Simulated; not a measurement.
# Pr2Co2SiBr, r2SCAN: a self-consistent calculation at fixed positions

Program: an electronic-structure code (development build), plane waves with its own PAW datasets. The cell is a known structure type with other elements put in, at an estimated volume. It was generated, and needn't be a real material.

## Input

Lengths are in Å, energies in eV and positions fractional. Keys for the starting density, mixing and convergence are left out.

```yaml
crystal:
  lattice:
    - [-2.133359, 3.254535, 4.790957]
    - [4.266718, 0.0, 0.0]
    - [2.133359, 3.254535, -4.790957]
  atoms:
    - { symbol: Pr, position: [0.30991, 0.80991, 0.69009] }
    - { symbol: Pr, position: [0.69009, 0.19009, 0.30991] }
    - { symbol: Co, position: [0.7956, 0.5, 0.7956] }
    - { symbol: Co, position: [0.2044, 0.5, 0.2044] }
    - { symbol: Si, position: [0.0, 0.0, 0.0] }
    - { symbol: Br, position: [0.5, 0.5, 0.5] }
kpoints:
  mp_grid: { grid: [4, 5, 4], shift: [0.0, 0.0, 0.0] }
magnetization:
  spin_polarized: false
scf:
  occupations: { method: fermi_dirac }
  lower_state_search: standard
hamiltonian:
  pseudopotentials: { kind: paw }
  xc: r2scan
basis:
  ecutwfc: 500
```

## Result

- Free energy: -27588.8654 eV per cell, -4598.1442 eV per atom (its zero depends on the PAW datasets)
- Energy extrapolated to zero smearing: -27588.4720 eV per cell
- Valence electrons: 71
- k-points at the start of the run: 42 (the crystal's symmetry wasn't imposed)
- Spin: not polarised

Electrons near each atom are the smooth valence density's integral over a sphere (radii in Å: Pr 1.40, Co 1.39, Si 1.40, Br 1.40). The spheres may overlap, only waves up to 11 Å⁻¹ are summed, and the values aren't ionic charges.

| Atom | Electrons |
|---|---|
| Pr 1 | 10.41 |
| Pr 2 | 10.41 |
| Co 3 | 17.23 |
| Co 4 | 17.23 |
| Si 5 | 3.18 |
| Br 6 | 7.60 |

Long-wave Fourier components of the smooth valence density, as its integral over the cell times exp(-iG·r), in electrons:

| h k l | d, Å | Re | Im |
|---|---|---|---|
| 0 0 1 | 5.384 | -0.82 | 0.00 |
| 1 0 0 | 5.384 | -0.82 | 0.00 |
| 1 0 -1 | 4.791 | 24.4 | 0.00 |
| 0 1 0 | 3.898 | -24.9 | 0.00 |
| 1 -1 -1 | 3.898 | -24.8 | 0.00 |
| 0 1 1 | 3.568 | -16.4 | 0.00 |
| 1 -1 0 | 3.568 | -16.4 | 0.00 |
| 1 0 1 | 3.255 | -5.28 | 0.00 |
| 1 0 -2 | 2.867 | 14.7 | 0.00 |
| 2 0 -1 | 2.867 | 14.7 | 0.00 |
| 0 1 -1 | 2.862 | 4.04 | 0.00 |
| 1 1 0 | 2.862 | 4.04 | 0.00 |
| 1 -1 -2 | 2.862 | 4.04 | 0.00 |
| 2 -1 -1 | 2.862 | 4.04 | 0.00 |

This state isn't known to be the ground state.
